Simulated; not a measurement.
# V8Nd4, PBE +U: a self-consistent calculation at fixed positions

Program: an electronic-structure code (development build), plane waves with its own PAW datasets. The cell is a known structure type with other elements put in, at an estimated volume. It was generated, and needn't be a real material.

## Input

Lengths are in Å, energies in eV and positions fractional. Keys for the starting density, mixing and convergence are left out.

```yaml
crystal:
  lattice:
    - [0.0, 7.11451303, 0.0]
    - [4.44773238, 0.0, 0.0]
    - [-4.44773238, 0.0, 7.53987667]
  atoms:
    - { symbol: V, position: [0.052, 0.162, 0.162], spin: 2.0 }
    - { symbol: V, position: [0.552, 0.162, 0.662], spin: 2.0 }
    - { symbol: V, position: [0.448, 0.162, 0.162], spin: 2.0 }
    - { symbol: V, position: [0.948, 0.162, 0.662], spin: 2.0 }
    - { symbol: V, position: [0.448, 0.838, 0.338], spin: 2.0 }
    - { symbol: V, position: [0.948, 0.838, 0.838], spin: 2.0 }
    - { symbol: V, position: [0.052, 0.838, 0.338], spin: 2.0 }
    - { symbol: V, position: [0.552, 0.838, 0.838], spin: 2.0 }
    - { symbol: Nd, position: [0.25, 0.546, 0.546], spin: 3.0 }
    - { symbol: Nd, position: [0.75, 0.546, 0.046], spin: 3.0 }
    - { symbol: Nd, position: [0.25, 0.454, 0.954], spin: 3.0 }
    - { symbol: Nd, position: [0.75, 0.454, 0.454], spin: 3.0 }
kpoints:
  mp_grid: { grid: [3, 5, 3], shift: [0.0, 0.5, 0.5] }
magnetization:
  spin_polarized: true
scf:
  occupations: { method: fermi_dirac }
hamiltonian:
  pseudopotentials: { kind: paw }
  xc: pbe
  hubbard:
    projectors: all-electron-ortho-atomic
    sites:
      - { species: Nd, l: f, u_eff: 3.28 }
      - { species: V, l: d, u_eff: 5.58 }
basis:
  ecutwfc: 420
```

## Result

- Free energy: -52583.9605 eV per cell, -4381.9967 eV per atom (its zero depends on the PAW datasets)
- Energy extrapolated to zero smearing: -52583.8141 eV per cell
- Valence electrons: 160
- k-points at the start of the run: 23 (the crystal's symmetry wasn't imposed)
- Spin: collinear
- Total spin moment of the cell: about 0.0 μB

Electrons near each atom are the smooth valence density's integral over a sphere (radii in Å: V 1.40, Nd 1.40). The spheres may overlap, only waves up to 11 Å⁻¹ are summed, and the values aren't ionic charges. The spin moments are the program's own, from other spheres that don't overlap.

| Atom | Electrons | Spin moment, μB |
|---|---|---|
| V 1 | 12.25 | -2.76 |
| V 2 | 12.25 | 2.76 |
| V 3 | 12.25 | 2.78 |
| V 4 | 12.25 | -2.78 |
| V 5 | 12.25 | -2.78 |
| V 6 | 12.25 | 2.78 |
| V 7 | 12.25 | 2.76 |
| V 8 | 12.25 | -2.76 |
| Nd 9 | 11.68 | -3.14 |
| Nd 10 | 11.68 | 3.14 |
| Nd 11 | 11.68 | 3.14 |
| Nd 12 | 11.68 | -3.14 |

Long-wave Fourier components of the smooth valence density, as its integral over the cell times exp(-iG·r), in electrons:

| h k l | d, Å | Re | Im |
|---|---|---|---|
| 1 0 1 | 5.175 | -12.1 | -0.01 |
| 1 0 -1 | 5.175 | 12.1 | 0.01 |
| 0 1 0 | 3.831 | 8.33 | 0.00 |
| 0 1 -2 | 3.831 | 8.34 | 0.00 |
| 0 0 2 | 3.770 | -6.54 | 0.00 |
| 2 0 0 | 3.557 | 28.2 | 0.02 |
| 1 1 1 | 2.666 | -29.5 | -0.10 |
| 1 1 -3 | 2.666 | 29.5 | 0.10 |
| 1 -1 3 | 2.666 | -29.5 | -0.10 |
| 1 -1 -1 | 2.666 | 29.5 | 0.11 |
| 2 1 0 | 2.607 | 45.6 | 0.05 |
| 2 1 -2 | 2.607 | 45.6 | 0.05 |
| 2 -1 0 | 2.607 | 45.6 | 0.05 |
| 2 -1 2 | 2.607 | 45.6 | 0.05 |

This state isn't known to be the ground state. An open f shell has many self-consistent states, and a run often ends in a higher one.
